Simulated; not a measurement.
# Cd6Lu2, PBE: a self-consistent calculation at fixed positions

Program: an electronic-structure code (development build), plane waves with its own PAW datasets. The cell matches entry 1524111 of the Crystallography Open Database, at 0.999 times its volume per atom.

## Input

Lengths are in Å, energies in eV and positions fractional. Keys for the starting density, mixing and convergence are left out.

```yaml
crystal:
  lattice:
    - [3.569175, 5.257285, 0.0]
    - [3.569175, -5.257285, 0.0]
    - [0.0, 0.0, -4.769898]
  atoms:
    - { symbol: Cd, position: [0.3079, 0.1179, 0.75] }
    - { symbol: Cd, position: [0.6921, 0.8821, 0.25] }
    - { symbol: Cd, position: [0.1179, 0.3079, 0.25] }
    - { symbol: Cd, position: [0.8821, 0.6921, 0.75] }
    - { symbol: Lu, position: [0.3679, 0.6321, 0.75] }
    - { symbol: Lu, position: [0.6321, 0.3679, 0.25] }
    - { symbol: Cd, position: [0.8249, 0.1751, 0.75] }
    - { symbol: Cd, position: [0.1751, 0.8249, 0.25] }
kpoints:
  mp_grid: { grid: [3, 3, 4], shift: [0.5, 0.5, 0.0] }
magnetization:
  spin_polarized: false
scf:
  occupations: { method: fermi_dirac, width: 0.0429 }
  lower_state_search: "off"
hamiltonian:
  pseudopotentials: { kind: paw }
  xc: pbe
basis:
  ecutwfc: 420
```

## Result

- Free energy: -78993.3420 eV per cell, -9874.1677 eV per atom (its zero depends on the PAW datasets)
- Energy extrapolated to zero smearing: -78993.3277 eV per cell
- Valence electrons: 170
- k-points at the start of the run: 12
- Spin: not polarised

Electrons near each atom are the smooth valence density's integral over a sphere (radii in Å: Cd 1.40, Lu 1.40). The spheres may overlap, only waves up to 11 Å⁻¹ are summed, and the values aren't ionic charges.

| Atom | Electrons |
|---|---|
| Cd 1 | 18.83 |
| Cd 2 | 18.83 |
| Cd 3 | 18.83 |
| Cd 4 | 18.83 |
| Lu 5 | 22.80 |
| Lu 6 | 22.80 |
| Cd 7 | 18.80 |
| Cd 8 | 18.80 |

Long-wave Fourier components of the smooth valence density, as its integral over the cell times exp(-iG·r), in electrons:

| h k l | d, Å | Re | Im |
|---|---|---|---|
| 0 1 0 | 5.906 | -0.22 | 0.00 |
| 1 0 0 | 5.906 | -0.22 | 0.00 |
| 1 -1 0 | 5.257 | 1.28 | 0.00 |
| 0 1 1 | 3.711 | -8.92 | 0.00 |
| 0 1 -1 | 3.711 | 8.92 | 0.00 |
| 1 0 1 | 3.711 | 8.92 | 0.00 |
| 1 0 -1 | 3.711 | -8.92 | 0.00 |
| 1 1 0 | 3.569 | 14.0 | 0.00 |
| 1 -1 1 | 3.533 | -5.84 | 0.00 |
| 1 -1 -1 | 3.533 | 5.84 | 0.00 |
| 1 -2 0 | 3.146 | -2.35 | 0.00 |
| 2 -1 0 | 3.146 | -2.35 | 0.00 |
| 0 2 0 | 2.953 | -36.2 | 0.00 |
| 2 0 0 | 2.953 | -36.2 | 0.00 |

This state isn't known to be the ground state.
